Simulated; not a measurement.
# MoB, a composed functional: a self-consistent calculation at fixed positions

Program: an electronic-structure code (development build), plane waves with its own PAW datasets. The system is an isolated atom, molecule or cluster in a periodic box.

## Input

Lengths are in Å, energies in eV and positions fractional. Keys for the starting density, mixing and convergence are left out.

```yaml
crystal:
  lattice:
    - [14.174006, 0.0, 0.0]
    - [0.0, 9.168401, 0.0]
    - [0.0, 0.0, 11.544709]
  atoms:
    - { symbol: Mo, position: [0.75128, 0.287071, 0.637313] }
    - { symbol: B, position: [0.577088, 0.279815, 0.530683] }
kpoints:
  mp_grid: { grid: [1, 1, 1], shift: [0.0, 0.0, 0.0] }
magnetization:
  spin_polarized: false
scf:
  occupations: { method: gaussian, width: 0.1103 }
  lower_state_search: "off"
hamiltonian:
  pseudopotentials: { kind: paw }
  xc: { exchange: r2scan, correlation: pbesol }
basis:
  ecutwfc: 500
```

## Result

- Free energy: -5117.4834 eV per cell, -2558.7417 eV per atom (its zero depends on the PAW datasets)
- Energy extrapolated to zero smearing: -5117.4523 eV per cell
- Valence electrons: 17
- k-points at the start of the run: 1
- Spin: not polarised

Electrons near each atom are the smooth valence density's integral over a sphere (radii in Å: Mo 1.40, B 1.15). The spheres may overlap, only waves up to 11 Å⁻¹ are summed, and the values aren't ionic charges.

| Atom | Electrons |
|---|---|
| Mo 1 | 12.16 |
| B 2 | 1.92 |

Long-wave Fourier components of the smooth valence density, as its integral over the cell times exp(-iG·r), in electrons:

| h k l | d, Å | Re | Im |
|---|---|---|---|
| 1 0 0 | 14.174 | -2.58 | 14.8 |
| 0 0 1 | 11.545 | -11.5 | 10.6 |
| 0 1 0 | 9.168 | -3.47 | -15.3 |
| 1 0 1 | 8.951 | -7.56 | -9.98 |
| 1 0 -1 | 8.951 | 12.4 | -9.24 |
| 1 1 0 | 7.698 | 13.7 | -0.79 |
| 1 -1 0 | 7.698 | -12.9 | -5.40 |
| 0 1 1 | 7.180 | 11.9 | 8.12 |
| 0 1 -1 | 7.180 | -7.24 | 12.6 |
| 2 0 0 | 7.087 | -10.7 | -1.96 |
| 1 1 1 | 6.405 | -7.27 | 8.92 |
| 1 1 -1 | 6.405 | -10.9 | -9.25 |
| 1 -1 1 | 6.405 | 10.8 | -4.84 |
| 1 -1 -1 | 6.405 | 5.82 | 13.1 |

This state isn't known to be the ground state.
